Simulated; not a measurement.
# In3Rh3Dy3, a composed functional: a self-consistent calculation at fixed positions

Program: an electronic-structure code (development build), plane waves with its own PAW datasets. The cell is a slab in vacuum. It was generated, and needn't be a real material.

## Input

Lengths are in Å, energies in eV and positions fractional. Keys for the starting density, mixing and convergence are left out.

```yaml
crystal:
  lattice:
    - [7.378968, 0.0, 0.0]
    - [3.678532, -6.287955, 0.0]
    - [0.0, 0.0, 18.99222464]
  atoms:
    - { symbol: In, position: [0.003946, 0.247173, 0.44758938] }
    - { symbol: In, position: [0.760067, 0.001595, 0.45075427] }
    - { symbol: In, position: [0.257765, 0.755633, 0.45123569] }
    - { symbol: Rh, position: [0.000254, 0.009373, 0.55014638] }
    - { symbol: Rh, position: [0.675987, 0.658621, 0.448527] }
    - { symbol: Rh, position: [0.337282, 0.339934, 0.44755157] }
    - { symbol: Dy, position: [0.996175, 0.597552, 0.55244843] }
    - { symbol: Dy, position: [0.414639, 0.000888, 0.54708483] }
    - { symbol: Dy, position: [0.586767, 0.425599, 0.55008253] }
kpoints:
  mp_grid: { grid: [3, 3, 1], shift: [0.0, 0.0, 0.0] }
magnetization:
  spin_polarized: false
scf:
  occupations: { method: fermi_dirac }
  lower_state_search: "off"
hamiltonian:
  pseudopotentials: { kind: paw }
  xc: { exchange: slater, correlation: pbe }
efield:
  axis: 3
  dipole_correction: true
basis:
  ecutwfc: 420
```

## Result

- Free energy: -65817.1436 eV per cell, -7313.0160 eV per atom (its zero depends on the PAW datasets)
- Energy extrapolated to zero smearing: -65815.8516 eV per cell
- Valence electrons: 150
- k-points at the start of the run: 5
- Spin: not polarised

Electrons near each atom are the smooth valence density's integral over a sphere (radii in Å: In 1.40, Rh 1.40, Dy 1.40). The spheres may overlap, only waves up to 11 Å⁻¹ are summed, and the values aren't ionic charges.

| Atom | Electrons |
|---|---|
| In 1 | 11.53 |
| In 2 | 11.53 |
| In 3 | 11.55 |
| Rh 4 | 16.22 |
| Rh 5 | 16.08 |
| Rh 6 | 16.03 |
| Dy 7 | 17.87 |
| Dy 8 | 17.89 |
| Dy 9 | 17.89 |

Long-wave Fourier components of the smooth valence density, as the integral over the cell of the density times exp(-iG·r), in electrons:

| h k l | d, Å | Re | Im |
|---|---|---|---|
| 0 0 1 | 18.992 | -140 | 0.66 |
| 0 0 2 | 9.496 | 114 | -1.38 |
| 1 0 0 | 6.369 | -0.64 | 0.87 |
| 1 1 0 | 6.359 | 0.55 | -1.87 |
| 0 0 3 | 6.331 | -77.3 | 2.27 |
| 0 1 0 | 6.288 | -1.79 | 1.00 |
| 1 0 1 | 6.039 | 0.55 | 1.79 |
| 1 0 -1 | 6.039 | 1.09 | -3.34 |
| 1 1 1 | 6.030 | -0.61 | 3.99 |
| 1 1 -1 | 6.030 | -0.42 | -0.37 |
| 0 1 1 | 5.969 | 0.64 | 1.17 |
| 0 1 -1 | 5.969 | 2.38 | -3.16 |
| 1 0 2 | 5.290 | -0.81 | -4.04 |
| 1 0 -2 | 5.290 | -1.72 | 5.10 |

This state isn't known to be the ground state. Spin polarisation was switched off, and a magnetic state may lie much lower.
